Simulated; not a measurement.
# N2TiCl6, PBE: a self-consistent calculation at fixed positions

Program: an electronic-structure code (development build), plane waves with its own PAW datasets. The cell is disordered. It was generated, and needn't be a real material.

## Input

Lengths are in Å, energies in eV and positions fractional. Keys for the starting density, mixing and convergence are left out.

```yaml
crystal:
  lattice:
    - [6.414315, -0.359746, 0.469873]
    - [0.271753, 4.933651, 0.102553]
    - [-0.563782, -0.123612, 6.258485]
  atoms:
    - { symbol: "N", position: [0.123041, 0.993299, 0.932679] }
    - { symbol: "N", position: [0.429641, 0.398247, 0.420259] }
    - { symbol: Ti, position: [0.797662, 0.207723, 0.651089] }
    - { symbol: Cl, position: [0.948128, 0.348555, 0.172054] }
    - { symbol: Cl, position: [0.365296, 0.818201, 0.21145] }
    - { symbol: Cl, position: [0.77144, 0.84872, 0.08623] }
    - { symbol: Cl, position: [0.472017, 0.732519, 0.746873] }
    - { symbol: Cl, position: [0.068946, 0.703355, 0.50131] }
    - { symbol: Cl, position: [0.470356, 0.299039, 0.024182] }
kpoints:
  mp_grid: { grid: [3, 4, 3], shift: [0.5, 0.0, 0.5] }
magnetization:
  spin_polarized: false
scf:
  occupations: { method: methfessel_paxton, width: 0.0157 }
  lower_state_search: "off"
hamiltonian:
  pseudopotentials: { kind: paw }
  xc: pbe
basis:
  ecutwfc: 420
```

## Result

- Free energy: -9731.2423 eV per cell, -1081.2491 eV per atom (its zero depends on the PAW datasets)
- Energy extrapolated to zero smearing: -9731.2423 eV per cell
- Valence electrons: 64
- k-points at the start of the run: 19
- Spin: not polarised

Electrons near each atom are the smooth valence density's integral over a sphere (radii in Å: N 1.02, Ti 1.40, Cl 1.28). The spheres may overlap, only waves up to 11 Å⁻¹ are summed, and the values aren't ionic charges.

| Atom | Electrons |
|---|---|
| N 1 | 4.08 |
| N 2 | 4.09 |
| Ti 3 | 10.03 |
| Cl 4 | 5.97 |
| Cl 5 | 5.93 |
| Cl 6 | 5.99 |
| Cl 7 | 5.99 |
| Cl 8 | 6.01 |
| Cl 9 | 5.98 |

Long-wave Fourier components of the smooth valence density, as its integral over the cell times exp(-iG·r), in electrons:

| h k l | d, Å | Re | Im |
|---|---|---|---|
| 1 0 0 | 6.441 | -1.68 | 3.28 |
| 0 0 1 | 6.284 | 3.37 | -1.07 |
| 0 1 0 | 4.942 | 1.69 | -1.06 |
| 1 0 -1 | 4.533 | 2.40 | -0.10 |
| 1 0 1 | 4.463 | -8.45 | -1.08 |
| 1 1 0 | 3.922 | 12.7 | -0.10 |
| 1 -1 0 | 3.920 | -5.84 | 4.18 |
| 0 1 -1 | 3.892 | 3.60 | -3.24 |
| 0 1 1 | 3.877 | 8.99 | 4.15 |
| 1 1 -1 | 3.346 | -7.74 | -13.3 |
| 1 -1 -1 | 3.336 | 10.9 | 0.20 |
| 1 -1 1 | 3.317 | 4.93 | -3.31 |
| 1 1 1 | 3.308 | -4.63 | 3.58 |
| 2 0 0 | 3.220 | 4.45 | 10.1 |

This state isn't known to be the ground state.
